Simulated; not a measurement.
# Pb3Hg, HSE06 with spin-orbit coupling: a self-consistent calculation at fixed positions

Program: an electronic-structure code (development build), plane waves with its own PAW datasets. The cell is a crystal's, with a point defect. It was generated, and needn't be a real material.

## Input

Lengths are in Å, energies in eV and positions fractional. Keys for the starting density, mixing and convergence are left out.

```yaml
crystal:
  lattice:
    - [-2.690546, -0.015386, 4.665117]
    - [0.043782, -5.427632, 0.044014]
    - [2.716219, -0.05911, 4.680265]
  atoms:
    - { symbol: Pb, position: [0.1437, 0.921943, 0.160364] }
    - { symbol: Pb, position: [0.647123, 0.554659, 0.648831] }
    - { symbol: Pb, position: [0.849362, 0.06913, 0.848165] }
    - { symbol: Hg, position: [0.360342, 0.415982, 0.341273] }
kpoints:
  mp_grid: { grid: [2, 2, 2], shift: [0, 0, 0] }
magnetization:
  noncollinear: true
  spin_orbit: true
scf:
  occupations: { method: fermi_dirac, width: 0.05 }
hamiltonian:
  pseudopotentials: { kind: paw_fr }
  xc: hse06
basis:
  ecutwfc: 420
```

## Result

The hybrid ran on the mesh above. Its free energy and density were then corrected to a 4×4×4 mesh, by adding the change that a PBE run showed between the two meshes.

- Free energy: -49593.7755 eV per cell, -12398.4439 eV per atom (its zero depends on the PAW datasets)
- Valence electrons: 62
- k-points at the start of the run: 8
- Spin: spinor wavefunctions, with every site's spin moment under 0.01 μB

Electrons near each atom are the smooth valence density's integral over a sphere (radii in Å: Pb 1.40, Hg 1.40). The spheres may overlap, only waves up to 11 Å⁻¹ are summed, and the values aren't ionic charges.

| Atom | Electrons |
|---|---|
| Pb 1 | 12.02 |
| Pb 2 | 11.99 |
| Pb 3 | 12.02 |
| Hg 4 | 18.54 |

Long-wave Fourier components of the smooth valence density, as its integral over the cell times exp(-iG·r), in electrons:

| h k l | d, Å | Re | Im |
|---|---|---|---|
| 0 1 0 | 5.427 | -5.20 | -4.26 |
| 0 0 1 | 4.690 | -3.37 | -5.53 |
| 1 0 1 | 4.672 | -14.8 | 5.48 |
| 1 0 0 | 4.669 | -4.09 | -3.83 |
| 0 1 1 | 3.588 | 18.5 | 5.81 |
| 1 1 1 | 3.569 | 17.9 | -2.46 |
| 1 -1 0 | 3.550 | 23.8 | 0.01 |
| 1 1 0 | 3.529 | 20.5 | 6.37 |
| 1 -1 1 | 3.513 | -16.0 | -4.65 |
| 0 1 -1 | 3.511 | 21.9 | -1.40 |
| 0 2 0 | 2.713 | 18.9 | 6.11 |
| 1 0 2 | 2.705 | 4.38 | -0.41 |
| 1 0 -1 | 2.703 | 31.2 | -0.64 |
| 2 0 1 | 2.693 | 4.08 | -2.23 |

This state isn't known to be the ground state.
